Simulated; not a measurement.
# SnCoSe4Cu2, PBE with spin-orbit coupling: a self-consistent calculation at fixed positions

Program: an electronic-structure code (development build), plane waves with its own PAW datasets. The cell is a known structure type with other elements put in, at an estimated volume. It was generated, and needn't be a real material.

## Input

Lengths are in Å, energies in eV and positions fractional. Keys for the starting density, mixing and convergence are left out.

```yaml
crystal:
  lattice:
    - [0.0, 5.582907, 0.0]
    - [5.582907, 0.0, 0.0]
    - [2.791454, 2.791454, -5.581769]
  atoms:
    - { symbol: Sn, position: [0.5, 0.5, 0.0] }
    - { symbol: Co, position: [0.0, 0.0, 0.0] }
    - { symbol: Se, position: [0.3753, 0.3753, 0.7336] }
    - { symbol: Se, position: [0.6247, 0.1089, 0.2664] }
    - { symbol: Se, position: [0.8911, 0.8911, 0.7336] }
    - { symbol: Se, position: [0.1089, 0.6247, 0.2664] }
    - { symbol: Cu, position: [0.75, 0.25, 0.5] }
    - { symbol: Cu, position: [0.25, 0.75, 0.5] }
kpoints:
  mp_grid: { grid: [4, 4, 3], shift: [0.0, 0.0, 0.0] }
magnetization:
  noncollinear: true
  spin_orbit: true
scf:
  occupations: { method: fermi_dirac }
hamiltonian:
  pseudopotentials: { kind: paw_fr }
  xc: pbe
basis:
  ecutwfc: 420
```

## Result

- Free energy: -46281.8379 eV per cell, -5785.2297 eV per atom (its zero depends on the PAW datasets)
- Energy extrapolated to zero smearing: -46281.7026 eV per cell
- Valence electrons: 133
- k-points at the start of the run: 17
- Spin: spinor wavefunctions, with every site's spin moment under 0.01 μB

Electrons near each atom are the smooth valence density's integral over a sphere (radii in Å: Sn 1.40, Co 1.39, Se 1.40, Cu 1.40). The spheres may overlap, only waves up to 11 Å⁻¹ are summed, and the values aren't ionic charges.

| Atom | Electrons |
|---|---|
| Sn 1 | 12.34 |
| Co 2 | 16.47 |
| Se 3 | 15.15 |
| Se 4 | 15.15 |
| Se 5 | 15.15 |
| Se 6 | 15.15 |
| Cu 7 | 18.68 |
| Cu 8 | 18.68 |

Long-wave Fourier components of the smooth valence density, as its integral over the cell times exp(-iG·r), in electrons:

| h k l | d, Å | Re | Im |
|---|---|---|---|
| 0 0 1 | 5.582 | -13.7 | 0.00 |
| 0 1 1 | 4.993 | 5.84 | 0.00 |
| 1 0 0 | 4.993 | 5.84 | 0.00 |
| 0 1 0 | 4.993 | 5.84 | 0.00 |
| 1 0 1 | 4.993 | 5.84 | 0.00 |
| 1 1 1 | 3.948 | -8.22 | 0.00 |
| 1 -1 0 | 3.948 | -8.22 | 0.00 |
| 1 -1 -1 | 3.223 | 51.6 | -45.1 |
| 1 1 0 | 3.223 | 51.6 | 45.1 |
| 1 -1 1 | 3.223 | 51.6 | 45.1 |
| 1 1 2 | 3.223 | 51.6 | -45.1 |
| 0 1 2 | 3.096 | 2.74 | 0.00 |
| 0 1 -1 | 3.096 | 2.73 | 0.00 |
| 1 0 -1 | 3.096 | 2.73 | 0.00 |

A later search on this cell and these settings reached a state 67 meV per atom lower, so the state above isn't the ground state.
